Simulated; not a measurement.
# RhY2In8, PBE: a self-consistent calculation at fixed positions

Program: an electronic-structure code (development build), plane waves with its own PAW datasets. The cell is a slab in vacuum. It was generated, and needn't be a real material.

## Input

Lengths are in Å, energies in eV and positions fractional. Keys for the starting density, mixing and convergence are left out.

```yaml
crystal:
  lattice:
    - [4.524593, 0.0, 0.0]
    - [0.011599, 11.896379, 0.0]
    - [0.0, 0.0, 11.897737]
  atoms:
    - { symbol: Rh, position: [0.016889, 0.995754, 0.094312] }
    - { symbol: "Y", position: [0.001862, 0.306107, 0.101917] }
    - { symbol: "Y", position: [0.985144, 0.696056, 0.095981] }
    - { symbol: In, position: [0.987235, 0.490719, 0.283406] }
    - { symbol: In, position: [0.514058, 0.503303, 0.094006] }
    - { symbol: In, position: [0.987383, 0.12461, 0.288359] }
    - { symbol: In, position: [0.510566, 0.122737, 0.091995] }
    - { symbol: In, position: [0.995213, 0.888187, 0.29108] }
    - { symbol: In, position: [0.494073, 0.878706, 0.093828] }
    - { symbol: In, position: [0.49447, 0.304572, 0.287328] }
    - { symbol: In, position: [0.490028, 0.695798, 0.289099] }
kpoints:
  mp_grid: { grid: [4, 2, 1], shift: [0.5, 0.0, 0.0] }
magnetization:
  spin_polarized: false
scf:
  occupations: { method: fermi_dirac }
  lower_state_search: "off"
hamiltonian:
  pseudopotentials: { kind: paw }
  xc: pbe
basis:
  ecutwfc: 420
```

## Result

- Free energy: -58881.6724 eV per cell, -5352.8793 eV per atom (its zero depends on the PAW datasets)
- Energy extrapolated to zero smearing: -58881.5501 eV per cell
- Valence electrons: 143
- k-points at the start of the run: 4
- Spin: not polarised

Electrons near each atom are the smooth valence density's integral over a sphere (radii in Å: Rh 1.40, Y 1.40, In 1.40). The spheres may overlap, only waves up to 11 Å⁻¹ are summed, and the values aren't ionic charges.

| Atom | Electrons |
|---|---|
| Rh 1 | 16.30 |
| Y 2 | 8.86 |
| Y 3 | 8.82 |
| In 4 | 11.41 |
| In 5 | 11.48 |
| In 6 | 11.47 |
| In 7 | 11.56 |
| In 8 | 11.46 |
| In 9 | 11.61 |
| In 10 | 11.44 |
| In 11 | 11.39 |

Long-wave Fourier components of the smooth valence density, as its integral over the cell times exp(-iG·r), in electrons:

| h k l | d, Å | Re | Im |
|---|---|---|---|
| 0 0 1 | 11.898 | 46.9 | -102 |
| 0 1 0 | 11.896 | 12.6 | -0.79 |
| 0 1 1 | 8.412 | 11.1 | -4.71 |
| 0 1 -1 | 8.412 | 13.7 | 6.18 |
| 0 0 2 | 5.949 | -25.1 | -36.0 |
| 0 2 0 | 5.948 | 9.44 | 1.70 |
| 0 1 2 | 5.321 | 8.61 | -10.5 |
| 0 1 -2 | 5.321 | 7.50 | 14.5 |
| 0 2 1 | 5.320 | 14.3 | -3.12 |
| 0 2 -1 | 5.320 | 11.0 | 2.95 |
| 1 0 0 | 4.525 | 8.69 | 1.23 |
| 1 1 0 | 4.230 | 16.0 | -2.88 |
| 1 0 1 | 4.229 | -2.79 | -9.30 |
| 1 0 -1 | 4.229 | -4.84 | 9.39 |

This state isn't known to be the ground state.
